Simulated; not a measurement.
# Pd2YbB2, HSE06: a self-consistent calculation at fixed positions

Program: an electronic-structure code (development build), plane waves with its own PAW datasets. The cell is a known structure type with other elements put in, at an estimated volume. It was generated, and needn't be a real material.

## Input

Lengths are in Å, energies in eV and positions fractional. Keys for the starting density, mixing and convergence are left out.

```yaml
crystal:
  lattice:
    - [0.0, 3.745173, 0.0]
    - [3.745173, 0.0, 0.0]
    - [1.872586, 1.872586, -4.496395]
  atoms:
    - { symbol: Pd, position: [0.75, 0.25, 0.5] }
    - { symbol: Pd, position: [0.25, 0.75, 0.5] }
    - { symbol: Yb, position: [0.0, 0.0, 0.0] }
    - { symbol: B, position: [0.375, 0.375, 0.25] }
    - { symbol: B, position: [0.625, 0.625, 0.75] }
kpoints:
  mp_grid: { grid: [3, 3, 3], shift: [0, 0, 0] }
magnetization:
  spin_polarized: false
scf:
  occupations: { method: fermi_dirac, width: 0.0158 }
hamiltonian:
  pseudopotentials: { kind: paw }
  xc: hse06
basis:
  ecutwfc: 420
```

## Result

The hybrid ran on the mesh above. Its free energy and density were then corrected to a 5×5×4 mesh, by adding the change that a PBE run showed between the two meshes.

- Free energy: -28057.2209 eV per cell, -5611.4442 eV per atom (its zero depends on the PAW datasets)
- Valence electrons: 66
- k-points at the start of the run: 6
- Spin: not polarised

Electrons near each atom are the smooth valence density's integral over a sphere (radii in Å: Pd 1.40, Yb 1.40, B 1.15). The spheres may overlap, only waves up to 11 Å⁻¹ are summed, and the values aren't ionic charges.

| Atom | Electrons |
|---|---|
| Pd 1 | 17.91 |
| Pd 2 | 17.91 |
| Yb 3 | 22.32 |
| B 4 | 2.83 |
| B 5 | 2.83 |

Long-wave Fourier components of the smooth valence density, as its integral over the cell times exp(-iG·r), in electrons:

| h k l | d, Å | Re | Im |
|---|---|---|---|
| 0 0 1 | 4.496 | -9.37 | 0.00 |
| 0 1 0 | 3.457 | 15.5 | 0.00 |
| 0 1 1 | 3.457 | 15.5 | 0.00 |
| 1 0 0 | 3.457 | 15.5 | 0.00 |
| 1 0 1 | 3.457 | 15.5 | 0.00 |
| 1 1 1 | 2.648 | -3.45 | 0.00 |
| 1 -1 0 | 2.648 | -3.45 | 0.00 |
| 0 1 2 | 2.340 | 15.0 | 0.00 |
| 1 0 2 | 2.340 | 15.0 | 0.00 |
| 0 1 -1 | 2.340 | 15.0 | 0.00 |
| 1 0 -1 | 2.340 | 15.0 | 0.00 |
| 1 1 2 | 2.282 | 31.2 | 0.00 |
| 1 1 0 | 2.282 | 31.2 | 0.00 |
| 1 -1 1 | 2.282 | 31.2 | 0.00 |

This state isn't known to be the ground state.
